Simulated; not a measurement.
# I4O8, r2SCAN: a self-consistent calculation at fixed positions

Program: an electronic-structure code (development build), plane waves with its own PAW datasets. The cell is a known structure type with other elements put in, at an estimated volume. It was generated, and needn't be a real material.

## Input

Lengths are in Å, energies in eV and positions fractional. Keys for the starting density, mixing and convergence are left out.

```yaml
crystal:
  lattice:
    - [8.022717, 0.0, 0.0]
    - [0.0, 6.451257, 0.0]
    - [-3.87489, 0.0, 7.826495]
  atoms:
    - { symbol: I, position: [0.1372, 0.0019, 0.9793] }
    - { symbol: I, position: [0.3628, 0.5019, 0.5207] }
    - { symbol: I, position: [0.8628, 0.9981, 0.0207] }
    - { symbol: I, position: [0.6372, 0.4981, 0.4793] }
    - { symbol: O, position: [0.1397, 0.1892, 0.8603] }
    - { symbol: O, position: [0.3603, 0.6892, 0.6397] }
    - { symbol: O, position: [0.8603, 0.8108, 0.1397] }
    - { symbol: O, position: [0.6397, 0.3108, 0.3603] }
    - { symbol: O, position: [0.2769, 0.817, 0.0757] }
    - { symbol: O, position: [0.2231, 0.317, 0.4243] }
    - { symbol: O, position: [0.7231, 0.183, 0.9243] }
    - { symbol: O, position: [0.7769, 0.683, 0.5757] }
kpoints:
  mp_grid: { grid: [3, 3, 3], shift: [0.5, 0.0, 0.0] }
magnetization:
  spin_polarized: false
scf:
  occupations: { method: fermi_dirac }
  lower_state_search: "off"
hamiltonian:
  pseudopotentials: { kind: paw }
  xc: r2scan
basis:
  ecutwfc: 500
```

## Result

- Free energy: -34616.0284 eV per cell, -2884.6690 eV per atom (its zero depends on the PAW datasets)
- Energy extrapolated to zero smearing: -34616.0267 eV per cell
- Valence electrons: 116
- k-points at the start of the run: 10
- Spin: not polarised

Electrons near each atom are the smooth valence density's integral over a sphere (radii in Å: I 1.40, O 0.95). The spheres may overlap, only waves up to 11 Å⁻¹ are summed, and the values aren't ionic charges.

| Atom | Electrons |
|---|---|
| I 1 | 17.43 |
| I 2 | 17.43 |
| I 3 | 17.43 |
| I 4 | 17.43 |
| O 5 | 5.96 |
| O 6 | 5.96 |
| O 7 | 5.96 |
| O 8 | 5.96 |
| O 9 | 5.97 |
| O 10 | 5.97 |
| O 11 | 5.97 |
| O 12 | 5.97 |

Long-wave Fourier components of the smooth valence density, as its integral over the cell times exp(-iG·r), in electrons:

| h k l | d, Å | Re | Im |
|---|---|---|---|
| 1 0 -1 | 7.089 | 35.3 | 0.00 |
| 0 1 1 | 4.978 | 65.9 | 0.00 |
| 0 1 -1 | 4.978 | 65.9 | 0.00 |
| 1 1 0 | 4.802 | 38.1 | 0.00 |
| 1 -1 0 | 4.802 | 38.1 | 0.00 |
| 1 1 -1 | 4.771 | -1.33 | 0.00 |
| 1 -1 -1 | 4.771 | 1.33 | 0.00 |
| 1 0 1 | 4.409 | 46.2 | 0.00 |
| 0 0 2 | 3.913 | 54.1 | 0.00 |
| 1 1 1 | 3.640 | 14.1 | 0.00 |
| 1 -1 1 | 3.640 | -14.1 | 0.00 |
| 1 1 -2 | 3.601 | 19.5 | 0.00 |
| 1 -1 -2 | 3.601 | 19.5 | 0.00 |
| 2 0 0 | 3.595 | -28.7 | 0.00 |

This state isn't known to be the ground state.
